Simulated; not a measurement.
# BaRu2Sn2, PBE: a self-consistent calculation at fixed positions

Program: an electronic-structure code (development build), plane waves with its own PAW datasets. The cell is a known structure type with other elements put in, then strained and with its atoms displaced. It was generated, and needn't be a real material.

## Input

Lengths are in Å, energies in eV and positions fractional. Keys for the starting density, mixing and convergence are left out.

```yaml
crystal:
  lattice:
    - [-0.029978, 4.61233, -0.039547]
    - [4.466744, -0.029978, 0.107627]
    - [2.091401, 2.337835, -5.553689]
  atoms:
    - { symbol: Ba, position: [0.00911, 0.990039, 0.018091] }
    - { symbol: Ru, position: [0.769383, 0.283168, 0.468555] }
    - { symbol: Ru, position: [0.242701, 0.72055, 0.496957] }
    - { symbol: Sn, position: [0.386719, 0.371584, 0.241178] }
    - { symbol: Sn, position: [0.632528, 0.630397, 0.748887] }
kpoints:
  mp_grid: { grid: [4, 4, 3], shift: [0.0, 0.0, 0.5] }
magnetization:
  spin_polarized: false
scf:
  occupations: { method: gaussian, width: 0.0331 }
  lower_state_search: "off"
hamiltonian:
  pseudopotentials: { kind: paw }
  xc: pbe
basis:
  ecutwfc: 420
```

## Result

- Free energy: -29755.5451 eV per cell, -5951.1090 eV per atom (its zero depends on the PAW datasets)
- Energy extrapolated to zero smearing: -29755.5436 eV per cell
- Valence electrons: 70
- k-points at the start of the run: 26
- Spin: not polarised

Electrons near each atom are the smooth valence density's integral over a sphere (radii in Å: Ba 1.40, Ru 1.40, Sn 1.40). The spheres may overlap, only waves up to 11 Å⁻¹ are summed, and the values aren't ionic charges.

| Atom | Electrons |
|---|---|
| Ba 1 | 7.44 |
| Ru 2 | 15.07 |
| Ru 3 | 15.07 |
| Sn 4 | 12.62 |
| Sn 5 | 12.50 |

Long-wave Fourier components of the smooth valence density, as its integral over the cell times exp(-iG·r), in electrons:

| h k l | d, Å | Re | Im |
|---|---|---|---|
| 0 0 1 | 5.582 | -19.7 | -3.76 |
| 1 0 1 | 4.287 | -9.19 | -0.52 |
| 1 0 0 | 4.238 | -7.17 | 0.49 |
| 0 1 0 | 4.212 | -13.5 | 0.49 |
| 0 1 1 | 4.079 | -7.15 | -0.40 |
| 1 -1 0 | 3.227 | 0.68 | -0.87 |
| 1 1 1 | 3.187 | 0.95 | -2.20 |
| 0 1 -1 | 2.926 | 19.8 | -0.51 |
| 1 0 2 | 2.920 | 12.2 | -1.19 |
| 1 0 -1 | 2.873 | 10.6 | -0.36 |
| 1 -1 1 | 2.850 | 20.7 | 0.80 |
| 0 1 2 | 2.795 | 12.5 | 0.01 |
| 1 1 0 | 2.794 | 20.0 | -0.84 |
| 0 0 2 | 2.791 | 4.73 | 2.19 |

This state isn't known to be the ground state.
